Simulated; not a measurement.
# Ca4O6Cu2, r2SCAN +U: a self-consistent calculation at fixed positions

Program: an electronic-structure code (development build), plane waves with its own PAW datasets. The cell matches entry 1525978 of the Crystallography Open Database, at 1.000 times its volume per atom.

## Input

Lengths are in Å, energies in eV and positions fractional. Keys for the starting density, mixing and convergence are left out.

```yaml
crystal:
  lattice:
    - [-6.11391839, 1.8811672, 1.6257124]
    - [12.22783678, -3.76233441, 3.25142479]
    - [6.11391839, 1.8811672, -1.6257124]
  atoms:
    - { symbol: Ca, position: [0.5, 0.0805, 0.661] }
    - { symbol: Ca, position: [0.5, 0.5805, 0.661] }
    - { symbol: Ca, position: [0.5, 0.4195, 0.339] }
    - { symbol: Ca, position: [0.5, 0.9195, 0.339] }
    - { symbol: O, position: [0.0, 0.0, 0.0] }
    - { symbol: O, position: [0.0, 0.5, 0.0] }
    - { symbol: Cu, position: [0.5, 0.0, 0.5] }
    - { symbol: Cu, position: [0.5, 0.5, 0.5] }
    - { symbol: O, position: [0.5, 0.1695, 0.839] }
    - { symbol: O, position: [0.5, 0.6695, 0.839] }
    - { symbol: O, position: [0.5, 0.3305, 0.161] }
    - { symbol: O, position: [0.5, 0.8305, 0.161] }
kpoints:
  mp_grid: { grid: [7, 3, 5], shift: [0.5, 0.5, 0.0] }
magnetization:
  spin_polarized: true
scf:
  occupations: { method: fermi_dirac }
hamiltonian:
  pseudopotentials: { kind: paw }
  xc: r2scan
  hubbard: { projectors: atomic, sites: [{ species: Cu, l: d, u_eff: 1.23 }] }
basis:
  ecutwfc: 500
```

## Result

- Free energy: -23955.5254 eV per cell, -1996.2938 eV per atom (its zero depends on the PAW datasets)
- Energy extrapolated to zero smearing: -23955.4509 eV per cell
- Valence electrons: 114
- k-points at the start of the run: 53
- Spin: collinear
- Total spin moment of the cell: about 2.0 μB

Electrons near each atom are the smooth valence density's integral over a sphere (radii in Å: Ca 1.40, O 0.95, Cu 1.40). The spheres may overlap, only waves up to 11 Å⁻¹ are summed, and the values aren't ionic charges. The spin moments are the program's own, from other spheres that don't overlap.

| Atom | Electrons | Spin moment, μB |
|---|---|---|
| Ca 1 | 9.17 | 0.00 |
| Ca 2 | 9.17 | 0.00 |
| Ca 3 | 9.17 | 0.00 |
| Ca 4 | 9.17 | 0.00 |
| O 5 | 5.57 | 0.51 |
| O 6 | 5.57 | 0.51 |
| Cu 7 | 19.80 | 0.06 |
| Cu 8 | 19.80 | 0.06 |
| O 9 | 5.62 | 0.22 |
| O 10 | 5.62 | 0.22 |
| O 11 | 5.62 | 0.22 |
| O 12 | 5.62 | 0.22 |

Long-wave Fourier components of the smooth valence density, as its integral over the cell times exp(-iG·r), in electrons:

| h k l | d, Å | Re | Im |
|---|---|---|---|
| 1 -2 -1 | 6.114 | 21.8 | 0.00 |
| 0 0 1 | 3.596 | -24.2 | 0.00 |
| 1 -2 0 | 3.596 | -24.2 | 0.00 |
| 1 0 -1 | 3.142 | 41.5 | 0.00 |
| 0 2 0 | 3.142 | 41.5 | 0.00 |
| 2 -4 -2 | 3.057 | 12.7 | 0.00 |
| 1 -2 -2 | 2.765 | -15.9 | 0.00 |
| 2 -4 -1 | 2.765 | -15.9 | 0.00 |
| 2 -2 -2 | 2.542 | 31.2 | 0.00 |
| 1 -4 -1 | 2.542 | 31.2 | 0.00 |
| 0 2 -1 | 2.460 | -53.3 | 0.00 |
| 1 0 0 | 2.460 | -53.3 | 0.00 |
| 1 0 -2 | 2.282 | -4.47 | 0.00 |
| 2 -2 -1 | 2.282 | -4.47 | 0.00 |

This state isn't known to be the ground state.
